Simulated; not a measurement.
# C5S10, a composed functional: a self-consistent calculation at fixed positions

Program: an electronic-structure code (development build), plane waves with its own PAW datasets. The cell is a slab in vacuum. It was generated, and needn't be a real material.

## Input

Lengths are in Å, energies in eV and positions fractional. Keys for the starting density, mixing and convergence are left out.

```yaml
crystal:
  lattice:
    - [3.244291, 0.0, 0.0]
    - [-0.062558, -4.722251, 0.0]
    - [0.0, 0.0, 29.9578876]
  atoms:
    - { symbol: C, position: [0.406996, 0.978935, 0.347487] }
    - { symbol: C, position: [0.888999, 0.976046, 0.43784871] }
    - { symbol: C, position: [0.374778, 0.959996, 0.53250228] }
    - { symbol: C, position: [0.864025, 0.981612, 0.61940462] }
    - { symbol: C, position: [0.352364, 0.97331, 0.71626838] }
    - { symbol: S, position: [0.425222, 0.748316, 0.28373162] }
    - { symbol: S, position: [0.906614, 0.716907, 0.37811385] }
    - { symbol: S, position: [0.39958, 0.689545, 0.47085292] }
    - { symbol: S, position: [0.859268, 0.716267, 0.55940094] }
    - { symbol: S, position: [0.36412, 0.701462, 0.65335474] }
    - { symbol: S, position: [0.919299, 0.262267, 0.31032283] }
    - { symbol: S, position: [0.382215, 0.271948, 0.40502931] }
    - { symbol: S, position: [0.88101, 0.238418, 0.50008443] }
    - { symbol: S, position: [0.362471, 0.24806, 0.5917415] }
    - { symbol: S, position: [0.872616, 0.243147, 0.68549117] }
kpoints:
  mp_grid: { grid: [6, 4, 1], shift: [0.0, 0.5, 0.0] }
magnetization:
  spin_polarized: false
scf:
  occupations: { method: fermi_dirac, width: 0.139 }
  lower_state_search: "off"
hamiltonian:
  pseudopotentials: { kind: paw }
  xc: { exchange: rpbe, correlation: pbe }
efield:
  axis: 3
  dipole_correction: true
  amplitude: -0.2
basis:
  ecutwfc: 420
```

## Result

- Free energy: -10289.7496 eV per cell, -685.9833 eV per atom (its zero depends on the PAW datasets)
- Energy extrapolated to zero smearing: -10289.4428 eV per cell
- Valence electrons: 80
- k-points at the start of the run: 12
- Spin: not polarised

Electrons near each atom are the smooth valence density's integral over a sphere (radii in Å: C 1.06, S 1.32). The spheres may overlap, only waves up to 11 Å⁻¹ are summed, and the values aren't ionic charges.

| Atom | Electrons |
|---|---|
| C 1 | 3.29 |
| C 2 | 3.27 |
| C 3 | 3.38 |
| C 4 | 3.30 |
| C 5 | 3.10 |
| S 6 | 4.89 |
| S 7 | 5.11 |
| S 8 | 5.07 |
| S 9 | 5.21 |
| S 10 | 5.05 |
| S 11 | 4.91 |
| S 12 | 5.07 |
| S 13 | 5.08 |
| S 14 | 5.14 |
| S 15 | 5.05 |

Long-wave Fourier components of the smooth valence density, as its integral over the cell times exp(-iG·r), in electrons:

| h k l | d, Å | Re | Im |
|---|---|---|---|
| 0 0 1 | 29.958 | -54.3 | -1.45 |
| 0 0 2 | 14.979 | 6.37 | 0.14 |
| 0 0 3 | 9.986 | 15.6 | 1.82 |
| 0 0 4 | 7.489 | -4.85 | -1.24 |
| 0 0 5 | 5.992 | -7.75 | -0.53 |
| 0 0 6 | 4.993 | 3.66 | 0.20 |
| 0 1 0 | 4.722 | 10.2 | 1.86 |
| 0 1 1 | 4.665 | -4.13 | 1.23 |
| 0 1 -1 | 4.665 | -8.72 | -3.56 |
| 0 1 2 | 4.504 | -0.76 | -0.58 |
| 0 1 -2 | 4.504 | 0.43 | 1.54 |
| 0 0 7 | 4.280 | 4.80 | 1.69 |
| 0 1 3 | 4.269 | 0.13 | -2.09 |
| 0 1 -3 | 4.269 | 4.37 | 0.26 |

This state isn't known to be the ground state.
